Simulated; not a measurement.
# MoS6CoSm2, r2SCAN: a self-consistent calculation at fixed positions

Program: an electronic-structure code (development build), plane waves with its own PAW datasets. The cell is a known structure type with other elements put in, at an estimated volume. It was generated, and needn't be a real material.

## Input

Lengths are in Å, energies in eV and positions fractional. Keys for the starting density, mixing and convergence are left out.

```yaml
crystal:
  lattice:
    - [0.0, 4.542286, 4.542286]
    - [4.542286, 0.0, 4.542286]
    - [4.542286, 4.542286, 0.0]
  atoms:
    - { symbol: Mo, position: [0.0, 0.0, 0.0] }
    - { symbol: S, position: [0.75, 0.25, 0.25] }
    - { symbol: S, position: [0.25, 0.75, 0.25] }
    - { symbol: S, position: [0.25, 0.75, 0.75] }
    - { symbol: S, position: [0.75, 0.25, 0.75] }
    - { symbol: S, position: [0.25, 0.25, 0.75] }
    - { symbol: S, position: [0.75, 0.75, 0.25] }
    - { symbol: Co, position: [0.5, 0.5, 0.5] }
    - { symbol: Sm, position: [0.25, 0.25, 0.25] }
    - { symbol: Sm, position: [0.75, 0.75, 0.75] }
kpoints:
  mp_grid: { grid: [4, 4, 4], shift: [0.0, 0.0, 0.0] }
magnetization:
  spin_polarized: false
scf:
  occupations: { method: fermi_dirac }
  lower_state_search: standard
hamiltonian:
  pseudopotentials: { kind: paw }
  xc: r2scan
basis:
  ecutwfc: 500
```

## Result

- Free energy: -32050.2731 eV per cell, -3205.0273 eV per atom (its zero depends on the PAW datasets)
- Energy extrapolated to zero smearing: -32050.0119 eV per cell
- Valence electrons: 99
- k-points at the start of the run: 36 (the crystal's symmetry wasn't imposed)
- Spin: not polarised

Electrons near each atom are the smooth valence density's integral over a sphere (radii in Å: Mo 1.40, S 1.32, Co 1.39, Sm 1.40). The spheres may overlap, only waves up to 11 Å⁻¹ are summed, and the values aren't ionic charges.

| Atom | Electrons |
|---|---|
| Mo 1 | 13.25 |
| S 2 | 5.57 |
| S 3 | 5.57 |
| S 4 | 5.57 |
| S 5 | 5.57 |
| S 6 | 5.57 |
| S 7 | 5.57 |
| Co 8 | 17.15 |
| Sm 9 | 13.53 |
| Sm 10 | 13.53 |

Long-wave Fourier components of the smooth valence density, as its integral over the cell times exp(-iG·r), in electrons:

| h k l | d, Å | Re | Im |
|---|---|---|---|
| 0 0 1 | 5.245 | -3.98 | 0.00 |
| 0 1 0 | 5.245 | -3.98 | 0.00 |
| 1 0 0 | 5.245 | -3.98 | 0.00 |
| 1 1 1 | 5.245 | -3.98 | 0.00 |
| 0 1 1 | 4.542 | 10.3 | 0.00 |
| 1 0 1 | 4.542 | 10.3 | 0.00 |
| 1 1 0 | 4.542 | 10.3 | 0.00 |
| 0 1 -1 | 3.212 | 33.5 | 0.00 |
| 1 0 -1 | 3.212 | 33.5 | 0.00 |
| 1 1 2 | 3.212 | 33.5 | 0.00 |
| 1 2 1 | 3.212 | 33.5 | 0.00 |
| 1 -1 0 | 3.212 | 33.5 | 0.00 |
| 2 1 1 | 3.212 | 33.5 | 0.00 |
| 0 1 2 | 2.739 | -5.08 | 0.00 |

This state isn't known to be the ground state.
